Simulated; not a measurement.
# Sr4P2, r2SCAN: a self-consistent calculation at fixed positions

Program: an electronic-structure code (development build), plane waves with its own PAW datasets. The cell is a known structure type with other elements put in, then strained and with its atoms displaced. It was generated, and needn't be a real material.

## Input

Lengths are in Å, energies in eV and positions fractional. Keys for the starting density, mixing and convergence are left out.

```yaml
crystal:
  lattice:
    - [-0.020017, 4.989247, -0.017573]
    - [4.91269, -0.020017, 0.026707]
    - [2.399871, 2.515188, -8.289351]
  atoms:
    - { symbol: Sr, position: [0.503626, 0.007982, 0.988765] }
    - { symbol: Sr, position: [0.975923, 0.518025, 0.008964] }
    - { symbol: Sr, position: [0.322754, 0.338367, 0.336477] }
    - { symbol: Sr, position: [0.673246, 0.67863, 0.650016] }
    - { symbol: P, position: [0.138083, 0.153254, 0.735634] }
    - { symbol: P, position: [0.871013, 0.872288, 0.272291] }
kpoints:
  mp_grid: { grid: [4, 4, 2], shift: [0.5, 0.5, 0.0] }
magnetization:
  spin_polarized: false
scf:
  occupations: { method: cold, width: 0.1058 }
  lower_state_search: "off"
hamiltonian:
  pseudopotentials: { kind: paw }
  xc: r2scan
basis:
  ecutwfc: 500
```

## Result

- Free energy: -15744.1098 eV per cell, -2624.0183 eV per atom (its zero depends on the PAW datasets)
- Energy extrapolated to zero smearing: -15744.1089 eV per cell
- Valence electrons: 50
- k-points at the start of the run: 16
- Spin: not polarised

Electrons near each atom are the smooth valence density's integral over a sphere (radii in Å: Sr 1.40, P 1.39). The spheres may overlap, only waves up to 11 Å⁻¹ are summed, and the values aren't ionic charges.

| Atom | Electrons |
|---|---|
| Sr 1 | 8.06 |
| Sr 2 | 8.07 |
| Sr 3 | 7.96 |
| Sr 4 | 7.96 |
| P 5 | 4.30 |
| P 6 | 4.31 |

Long-wave Fourier components of the smooth valence density, as its integral over the cell times exp(-iG·r), in electrons:

| h k l | d, Å | Re | Im |
|---|---|---|---|
| 0 0 1 | 8.293 | 6.88 | -0.26 |
| 1 0 1 | 4.787 | -2.19 | -0.33 |
| 1 0 0 | 4.768 | -1.66 | 0.95 |
| 0 1 0 | 4.724 | -2.20 | 0.42 |
| 0 1 1 | 4.696 | -1.51 | 0.85 |
| 0 0 2 | 4.147 | 1.67 | 0.07 |
| 1 0 2 | 3.717 | 6.65 | 1.01 |
| 0 1 -1 | 3.692 | 6.44 | -1.19 |
| 1 0 -1 | 3.691 | 6.52 | 1.35 |
| 0 1 2 | 3.652 | 6.89 | 2.69 |
| 1 -1 0 | 3.514 | 5.39 | -0.57 |
| 1 1 1 | 3.486 | 5.11 | -0.52 |
| 1 -1 1 | 3.251 | -15.7 | -2.12 |
| 1 -1 -1 | 3.221 | -15.6 | -1.49 |

This state isn't known to be the ground state.
